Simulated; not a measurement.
# Ca4Au4Bi4, PBE: a self-consistent calculation at fixed positions

Program: an electronic-structure code (development build), plane waves with its own PAW datasets. The cell is strained, with displaced atoms. It was generated, and needn't be a real material.

## Input

Lengths are in Å, energies in eV and positions fractional. Keys for the starting density, mixing and convergence are left out.

```yaml
crystal:
  lattice:
    - [-6.924434, 3.371218, 3.458879]
    - [3.343077, -3.499209, 6.807471]
    - [3.508125, 3.530108, -0.067074]
  atoms:
    - { symbol: Ca, position: [0.996457, 0.00385, 0.008658] }
    - { symbol: Ca, position: [0.003445, 0.503069, 0.497691] }
    - { symbol: Ca, position: [0.500658, 0.748652, 0.262956] }
    - { symbol: Ca, position: [0.498346, 0.244188, 0.735671] }
    - { symbol: Au, position: [0.124113, 0.186708, 0.563951] }
    - { symbol: Au, position: [0.130524, 0.692181, 0.053691] }
    - { symbol: Au, position: [0.618651, 0.937445, 0.816149] }
    - { symbol: Au, position: [0.623432, 0.440495, 0.323407] }
    - { symbol: Bi, position: [0.261753, 0.380481, 0.130431] }
    - { symbol: Bi, position: [0.247682, 0.873502, 0.643543] }
    - { symbol: Bi, position: [0.735415, 0.119572, 0.353351] }
    - { symbol: Bi, position: [0.755726, 0.625187, 0.883265] }
kpoints:
  mp_grid: { grid: [3, 3, 4], shift: [0.5, 0.0, 0.5] }
magnetization:
  spin_polarized: false
scf:
  occupations: { method: fermi_dirac, width: 0.0357 }
  lower_state_search: "off"
hamiltonian:
  pseudopotentials: { kind: paw }
  xc: pbe
basis:
  ecutwfc: 420
```

## Result

- Free energy: -109459.5614 eV per cell, -9121.6301 eV per atom (its zero depends on the PAW datasets)
- Energy extrapolated to zero smearing: -109459.5611 eV per cell
- Valence electrons: 176
- k-points at the start of the run: 18
- Spin: not polarised

Electrons near each atom are the smooth valence density's integral over a sphere (radii in Å: Ca 1.40, Au 1.40, Bi 1.40). The spheres may overlap, only waves up to 11 Å⁻¹ are summed, and the values aren't ionic charges.

| Atom | Electrons |
|---|---|
| Ca 1 | 8.46 |
| Ca 2 | 8.46 |
| Ca 3 | 8.50 |
| Ca 4 | 8.48 |
| Au 5 | 17.87 |
| Au 6 | 17.90 |
| Au 7 | 17.91 |
| Au 8 | 17.90 |
| Bi 9 | 12.89 |
| Bi 10 | 12.90 |
| Bi 11 | 12.89 |
| Bi 12 | 12.88 |

Long-wave Fourier components of the smooth valence density, as the integral over the cell of the density times exp(-iG·r), in electrons:

| h k l | d, Å | Re | Im |
|---|---|---|---|
| 0 1 0 | 8.217 | 0.60 | 1.27 |
| 1 0 0 | 7.924 | -2.54 | -1.07 |
| 1 -1 0 | 6.290 | -0.74 | -0.81 |
| 1 1 0 | 5.256 | 0.20 | 1.43 |
| 1 0 -1 | 4.761 | -1.06 | -1.65 |
| 0 0 1 | 4.732 | 0.66 | -0.12 |
| 0 1 -1 | 4.249 | 3.41 | 1.22 |
| 1 -1 -1 | 4.169 | -4.09 | 2.99 |
| 0 2 0 | 4.108 | 1.08 | -1.12 |
| 1 1 -1 | 4.072 | -13.8 | 57.4 |
| 0 1 1 | 3.967 | -11.8 | 57.6 |
| 2 0 0 | 3.962 | -12.4 | -56.9 |
| 1 -2 0 | 3.945 | -14.7 | 57.2 |
| 2 -1 0 | 3.846 | 1.42 | -1.33 |

This state isn't known to be the ground state.
